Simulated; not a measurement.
# Cr2O2Cl2, r2SCAN with spin-orbit coupling: a self-consistent calculation at fixed positions

Program: an electronic-structure code (development build), plane waves with its own PAW datasets. The cell is a known structure type with other elements put in, at an estimated volume. It was generated, and needn't be a real material.

## Input

Lengths are in Å, energies in eV and positions fractional. Keys for the starting density, mixing and convergence are left out.

```yaml
crystal:
  lattice:
    - [3.810403, 0.0, 0.0]
    - [0.0, 3.353155, 0.0]
    - [0.0, 0.0, 7.773223]
  atoms:
    - { symbol: Cr, position: [0.0, 0.5, 0.097] }
    - { symbol: Cr, position: [0.5, 0.0, 0.903] }
    - { symbol: O, position: [0.0, 0.0, 0.917] }
    - { symbol: O, position: [0.5, 0.5, 0.083] }
    - { symbol: Cl, position: [0.0, 0.0, 0.305] }
    - { symbol: Cl, position: [0.5, 0.5, 0.695] }
kpoints:
  mp_grid: { grid: [5, 5, 3], shift: [0.0, 0.0, 0.5] }
magnetization:
  noncollinear: true
  spin_orbit: true
scf:
  occupations: { method: fermi_dirac }
hamiltonian:
  pseudopotentials: { kind: paw_fr }
  xc: r2scan
basis:
  ecutwfc: 500
```

## Result

- Free energy: -10069.1878 eV per cell, -1678.1980 eV per atom (its zero depends on the PAW datasets)
- Energy extrapolated to zero smearing: -10069.0562 eV per cell
- Valence electrons: 54
- k-points at the start of the run: 18
- Spin: spinor wavefunctions, with every site's spin moment under 0.01 μB

Electrons near each atom are the smooth valence density's integral over a sphere (radii in Å: Cr 1.40, O 0.95, Cl 1.28). The spheres may overlap, only waves up to 11 Å⁻¹ are summed, and the values aren't ionic charges.

| Atom | Electrons |
|---|---|
| Cr 1 | 13.82 |
| Cr 2 | 13.82 |
| O 3 | 5.73 |
| O 4 | 5.73 |
| Cl 5 | 6.26 |
| Cl 6 | 6.26 |

Long-wave Fourier components of the smooth valence density, as its integral over the cell times exp(-iG·r), in electrons:

| h k l | d, Å | Re | Im |
|---|---|---|---|
| 0 0 1 | 7.773 | 26.8 | 0.00 |
| 0 0 2 | 3.887 | 5.14 | 0.00 |
| 1 0 1 | 3.421 | 0.00 | -14.4 |
| 1 0 -1 | 3.421 | 0.00 | 14.4 |
| 0 1 1 | 3.079 | 0.00 | 8.41 |
| 0 1 -1 | 3.079 | 0.00 | -8.41 |
| 1 0 2 | 2.721 | 0.00 | -5.48 |
| 1 0 -2 | 2.721 | 0.00 | 5.48 |
| 0 0 3 | 2.591 | 0.40 | 0.00 |
| 0 1 2 | 2.539 | 0.00 | 25.5 |
| 0 1 -2 | 2.539 | 0.00 | -25.5 |
| 1 1 0 | 2.517 | -3.41 | 0.00 |
| 1 -1 0 | 2.517 | -3.41 | 0.00 |
| 1 1 1 | 2.395 | -7.95 | 0.00 |

A later search on this cell and these settings reached a state 631 meV per atom lower, so the state above isn't the ground state.
